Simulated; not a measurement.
# NiCr2S4, a composed functional: a self-consistent calculation at fixed positions

Program: an electronic-structure code (development build), plane waves with its own PAW datasets. The cell is strained, with displaced atoms. It was generated, and needn't be a real material.

## Input

Lengths are in Å, energies in eV and positions fractional. Keys for the starting density, mixing and convergence are left out.

```yaml
crystal:
  lattice:
    - [0.00191, 3.478118, -0.002775]
    - [6.040033, 0.003317, 0.002321]
    - [-2.917449, 1.741977, -5.669346]
  atoms:
    - { symbol: Ni, position: [0.493711, 0.487414, 0.974772] }
    - { symbol: Cr, position: [0.291065, 0.746797, 0.471367] }
    - { symbol: Cr, position: [0.650435, 0.31029, 0.514206] }
    - { symbol: S, position: [0.856919, 0.483369, 0.240779] }
    - { symbol: S, position: [0.090146, 0.526468, 0.752933] }
    - { symbol: S, position: [0.404211, 0.95126, 0.199312] }
    - { symbol: S, position: [0.594084, 0.074496, 0.77596] }
kpoints:
  mp_grid: { grid: [5, 4, 3], shift: [0.0, 0.0, 0.5] }
magnetization:
  spin_polarized: false
scf:
  occupations: { method: fermi_dirac }
  lower_state_search: "off"
hamiltonian:
  pseudopotentials: { kind: paw }
  xc: { exchange: { b88: 0.42, slater: 0.58 }, correlation: pbe }
basis:
  ecutwfc: 420
```

## Result

- Free energy: -15955.7293 eV per cell, -2279.3899 eV per atom (its zero depends on the PAW datasets)
- Energy extrapolated to zero smearing: -15955.5534 eV per cell
- Valence electrons: 70
- k-points at the start of the run: 31
- Spin: not polarised

Electrons near each atom are the smooth valence density's integral over a sphere (radii in Å: Ni 1.38, Cr 1.40, S 1.32). The spheres may overlap, only waves up to 11 Å⁻¹ are summed, and the values aren't ionic charges.

| Atom | Electrons |
|---|---|
| Ni 1 | 17.91 |
| Cr 2 | 13.21 |
| Cr 3 | 13.44 |
| S 4 | 5.42 |
| S 5 | 5.50 |
| S 6 | 5.08 |
| S 7 | 5.18 |

Long-wave Fourier components of the smooth valence density, as the integral over the cell of the density times exp(-iG·r), in electrons:

| h k l | d, Å | Re | Im |
|---|---|---|---|
| 0 0 1 | 5.667 | -5.38 | 1.67 |
| 0 1 0 | 5.369 | -21.4 | -0.85 |
| 0 1 -1 | 5.291 | -15.1 | 1.11 |
| 1 0 1 | 3.327 | -8.30 | -1.03 |
| 1 0 0 | 3.324 | -23.1 | -1.40 |
| 0 1 1 | 3.228 | -4.71 | -4.16 |
| 0 1 -2 | 3.178 | -12.0 | 3.81 |
| 0 2 -1 | 3.020 | 26.4 | -6.39 |
| 1 1 0 | 3.015 | 25.5 | 1.45 |
| 1 -1 1 | 3.013 | 23.2 | 7.06 |
| 0 0 2 | 2.833 | 21.0 | 4.90 |
| 0 2 0 | 2.684 | 4.69 | 6.93 |
| 1 1 1 | 2.673 | -11.7 | 2.17 |
| 1 -1 0 | 2.668 | -7.02 | -6.37 |

This state isn't known to be the ground state. Spin polarisation was switched off, and a magnetic state may lie much lower.
